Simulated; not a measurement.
# Ta2I4O2Li, r2SCAN: a self-consistent calculation at fixed positions

Program: an electronic-structure code (development build), plane waves with its own PAW datasets. The cell is a crystal's, with a point defect. It was generated, and needn't be a real material.

## Input

Lengths are in Å, energies in eV and positions fractional. Keys for the starting density, mixing and convergence are left out.

```yaml
crystal:
  lattice:
    - [0.004179, 3.961891, -0.01187]
    - [7.895729, -1.972667, 0.037282]
    - [2.009197, 0.024265, -7.391207]
  atoms:
    - { symbol: Ta, position: [0.945292, 0.97815, 0.687625] }
    - { symbol: Ta, position: [0.985602, 0.997107, 0.328658] }
    - { symbol: I, position: [0.162524, 0.24115, 0.943941] }
    - { symbol: I, position: [0.823228, 0.746102, 0.05721] }
    - { symbol: I, position: [0.147445, 0.3169, 0.423535] }
    - { symbol: I, position: [0.8267, 0.70731, 0.528555] }
    - { symbol: O, position: [0.468426, 0.003209, 0.69932] }
    - { symbol: O, position: [0.535163, 0.01987, 0.268615] }
    - { symbol: Li, position: [0.315497, 0.643676, 0.835833] }
kpoints:
  mp_grid: { grid: [5, 3, 3], shift: [0.0, 0.5, 0.0] }
magnetization:
  spin_polarized: false
scf:
  occupations: { method: fermi_dirac }
  lower_state_search: "off"
hamiltonian:
  pseudopotentials: { kind: paw }
  xc: r2scan
total_charge: 2
basis:
  ecutwfc: 500
```

## Result

- Free energy: -51363.6406 eV per cell, -5707.0712 eV per atom (its zero depends on the PAW datasets)
- Energy extrapolated to zero smearing: -51363.5729 eV per cell
- Valence electrons: 107
- k-points at the start of the run: 23
- Spin: not polarised

Electrons near each atom are the smooth valence density's integral over a sphere (radii in Å: Ta 1.40, I 1.40, O 0.95, Li 1.40). The spheres may overlap, only waves up to 11 Å⁻¹ are summed, and the values aren't ionic charges.

| Atom | Electrons |
|---|---|
| Ta 1 | 11.15 |
| Ta 2 | 11.38 |
| I 3 | 14.89 |
| I 4 | 15.01 |
| I 5 | 14.97 |
| I 6 | 15.26 |
| O 7 | 5.69 |
| O 8 | 5.67 |
| Li 9 | 2.42 |

Long-wave Fourier components of the smooth valence density, as its integral over the cell times exp(-iG·r), in electrons:

| h k l | d, Å | Re | Im |
|---|---|---|---|
| 0 1 0 | 7.630 | 22.6 | 3.63 |
| 0 0 1 | 7.399 | -10.6 | -2.06 |
| 0 1 1 | 6.168 | -4.64 | -0.13 |
| 0 1 -1 | 4.735 | -0.69 | -2.56 |
| 1 0 0 | 3.835 | 29.5 | 3.47 |
| 1 -1 0 | 3.834 | 41.0 | 5.87 |
| 0 2 1 | 3.816 | -10.1 | -4.02 |
| 0 2 0 | 3.815 | -17.0 | 0.18 |
| 0 1 2 | 3.729 | 4.30 | -0.39 |
| 0 0 2 | 3.700 | 16.2 | 6.31 |
| 1 0 1 | 3.508 | -2.99 | -5.96 |
| 1 -1 -1 | 3.490 | -0.56 | 0.57 |
| 1 -1 1 | 3.325 | 2.16 | -2.09 |
| 1 0 -1 | 3.311 | -8.06 | -1.00 |

This state isn't known to be the ground state.
